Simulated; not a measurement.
# Nb8Ni2La2, a composed functional: a self-consistent calculation at fixed positions

Program: an electronic-structure code (development build), plane waves with its own PAW datasets. The cell is a known structure type with other elements put in, at an estimated volume. It was generated, and needn't be a real material.

## Input

Lengths are in Å, energies in eV and positions fractional. Keys for the starting density, mixing and convergence are left out.

```yaml
crystal:
  lattice:
    - [4.055209, 0.0, 0.0]
    - [2.027605, -7.643102, 0.0]
    - [0.0, 0.0, -6.533393]
  atoms:
    - { symbol: Nb, position: [0.5, 0.0, 0.0] }
    - { symbol: Nb, position: [0.5, 0.0, 0.5] }
    - { symbol: Ni, position: [0.77329, 0.45342, 0.75] }
    - { symbol: Ni, position: [0.22671, 0.54658, 0.25] }
    - { symbol: Nb, position: [0.31135, 0.3773, 0.9506] }
    - { symbol: Nb, position: [0.68865, 0.6227, 0.4506] }
    - { symbol: Nb, position: [0.68865, 0.6227, 0.0494] }
    - { symbol: Nb, position: [0.31135, 0.3773, 0.5494] }
    - { symbol: La, position: [0.11786, 0.76428, 0.75] }
    - { symbol: La, position: [0.88214, 0.23572, 0.25] }
    - { symbol: Nb, position: [0.92409, 0.15182, 0.75] }
    - { symbol: Nb, position: [0.07591, 0.84818, 0.25] }
kpoints:
  mp_grid: { grid: [5, 3, 3], shift: [0.0, 0.5, 0.0] }
magnetization:
  spin_polarized: false
scf:
  occupations: { method: fermi_dirac }
  lower_state_search: "off"
hamiltonian:
  pseudopotentials: { kind: paw }
  xc: { exchange: pbe, correlation: pbe }
basis:
  ecutwfc: 420
```

## Result

- Free energy: -60591.4166 eV per cell, -5049.2847 eV per atom (its zero depends on the PAW datasets)
- Energy extrapolated to zero smearing: -60591.1719 eV per cell
- Valence electrons: 162
- k-points at the start of the run: 16
- Spin: not polarised

Electrons near each atom are the smooth valence density's integral over a sphere (radii in Å: Nb 1.40, Ni 1.38, La 1.40). The spheres may overlap, only waves up to 11 Å⁻¹ are summed, and the values aren't ionic charges.

| Atom | Electrons |
|---|---|
| Nb 1 | 11.54 |
| Nb 2 | 11.54 |
| Ni 3 | 18.75 |
| Ni 4 | 18.75 |
| Nb 5 | 11.86 |
| Nb 6 | 11.86 |
| Nb 7 | 11.86 |
| Nb 8 | 11.86 |
| La 9 | 8.65 |
| La 10 | 8.65 |
| Nb 11 | 11.66 |
| Nb 12 | 11.66 |

Long-wave Fourier components of the smooth valence density, as its integral over the cell times exp(-iG·r), in electrons:

| h k l | d, Å | Re | Im |
|---|---|---|---|
| 0 1 0 | 7.643 | -27.8 | 0.00 |
| 0 1 1 | 4.966 | 19.6 | 0.00 |
| 0 1 -1 | 4.966 | -19.6 | 0.00 |
| 1 0 0 | 3.920 | -1.96 | 0.00 |
| 1 1 0 | 3.920 | -1.96 | 0.00 |
| 0 2 0 | 3.822 | 26.2 | 0.00 |
| 1 0 1 | 3.361 | -20.1 | 0.00 |
| 1 0 -1 | 3.361 | 20.1 | 0.00 |
| 1 1 1 | 3.361 | 20.1 | 0.00 |
| 1 1 -1 | 3.361 | -20.1 | 0.00 |
| 0 2 1 | 3.299 | -12.5 | 0.00 |
| 0 2 -1 | 3.299 | 12.5 | 0.00 |
| 0 0 2 | 3.267 | -13.3 | 0.00 |
| 1 2 0 | 3.173 | -3.16 | 0.00 |

This state isn't known to be the ground state.
